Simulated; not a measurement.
# Cu2Ti4Ag8, r2SCAN: a self-consistent calculation at fixed positions

Program: an electronic-structure code (development build), plane waves with its own PAW datasets. The cell is a known structure type with other elements put in, at an estimated volume. It was generated, and needn't be a real material.

## Input

Lengths are in Å, energies in eV and positions fractional. Keys for the starting density, mixing and convergence are left out.

```yaml
crystal:
  lattice:
    - [0.0, 5.003489, 5.003489]
    - [5.003489, 0.0, 5.003489]
    - [5.003489, 5.003489, 0.0]
  atoms:
    - { symbol: Cu, position: [0.125, 0.125, 0.125] }
    - { symbol: Cu, position: [0.875, 0.875, 0.875] }
    - { symbol: Ti, position: [0.5, 0.5, 0.5] }
    - { symbol: Ti, position: [0.0, 0.5, 0.5] }
    - { symbol: Ti, position: [0.5, 0.5, 0.0] }
    - { symbol: Ti, position: [0.5, 0.0, 0.5] }
    - { symbol: Ag, position: [0.25525, 0.25525, 0.25525] }
    - { symbol: Ag, position: [0.26575, 0.74475, 0.74475] }
    - { symbol: Ag, position: [0.25525, 0.25525, 0.73425] }
    - { symbol: Ag, position: [0.74475, 0.26575, 0.74475] }
    - { symbol: Ag, position: [0.73425, 0.25525, 0.25525] }
    - { symbol: Ag, position: [0.74475, 0.74475, 0.74475] }
    - { symbol: Ag, position: [0.25525, 0.73425, 0.25525] }
    - { symbol: Ag, position: [0.74475, 0.74475, 0.26575] }
kpoints:
  mp_grid: { grid: [3, 3, 3], shift: [0.0, 0.0, 0.0] }
magnetization:
  spin_polarized: false
scf:
  occupations: { method: fermi_dirac, width: 0.0822 }
  lower_state_search: "off"
hamiltonian:
  pseudopotentials: { kind: paw }
  xc: r2scan
basis:
  ecutwfc: 500
```

## Result

- Free energy: -84095.2719 eV per cell, -6006.8051 eV per atom (its zero depends on the PAW datasets)
- Energy extrapolated to zero smearing: -84095.1576 eV per cell
- Valence electrons: 238
- k-points at the start of the run: 4
- Spin: not polarised

Electrons near each atom are the smooth valence density's integral over a sphere (radii in Å: Cu 1.40, Ti 1.40, Ag 1.40). The spheres may overlap, only waves up to 11 Å⁻¹ are summed, and the values aren't ionic charges.

| Atom | Electrons |
|---|---|
| Cu 1 | 19.14 |
| Cu 2 | 19.14 |
| Ti 3 | 11.27 |
| Ti 4 | 11.27 |
| Ti 5 | 11.27 |
| Ti 6 | 11.27 |
| Ag 7 | 18.43 |
| Ag 8 | 18.43 |
| Ag 9 | 18.43 |
| Ag 10 | 18.43 |
| Ag 11 | 18.43 |
| Ag 12 | 18.43 |
| Ag 13 | 18.43 |
| Ag 14 | 18.43 |

Long-wave Fourier components of the smooth valence density, as its integral over the cell times exp(-iG·r), in electrons:

| h k l | d, Å | Re | Im |
|---|---|---|---|
| 0 0 1 | 5.777 | -2.33 | 0.00 |
| 0 1 0 | 5.777 | -2.33 | 0.00 |
| 1 0 0 | 5.777 | -2.33 | 0.00 |
| 1 1 1 | 5.777 | 2.33 | 0.00 |
| 1 2 1 | 3.538 | -31.8 | 0.00 |
| 2 1 1 | 3.538 | -31.8 | 0.00 |
| 0 1 -1 | 3.538 | 31.8 | 0.00 |
| 1 0 -1 | 3.538 | 31.8 | 0.00 |
| 1 1 2 | 3.538 | -31.8 | 0.00 |
| 1 -1 0 | 3.538 | 31.8 | 0.00 |
| 0 1 2 | 3.017 | -33.4 | 0.00 |
| 0 2 1 | 3.017 | -33.4 | 0.00 |
| 1 0 2 | 3.017 | -33.4 | 0.00 |
| 1 1 -1 | 3.017 | 33.4 | 0.00 |

This state isn't known to be the ground state.
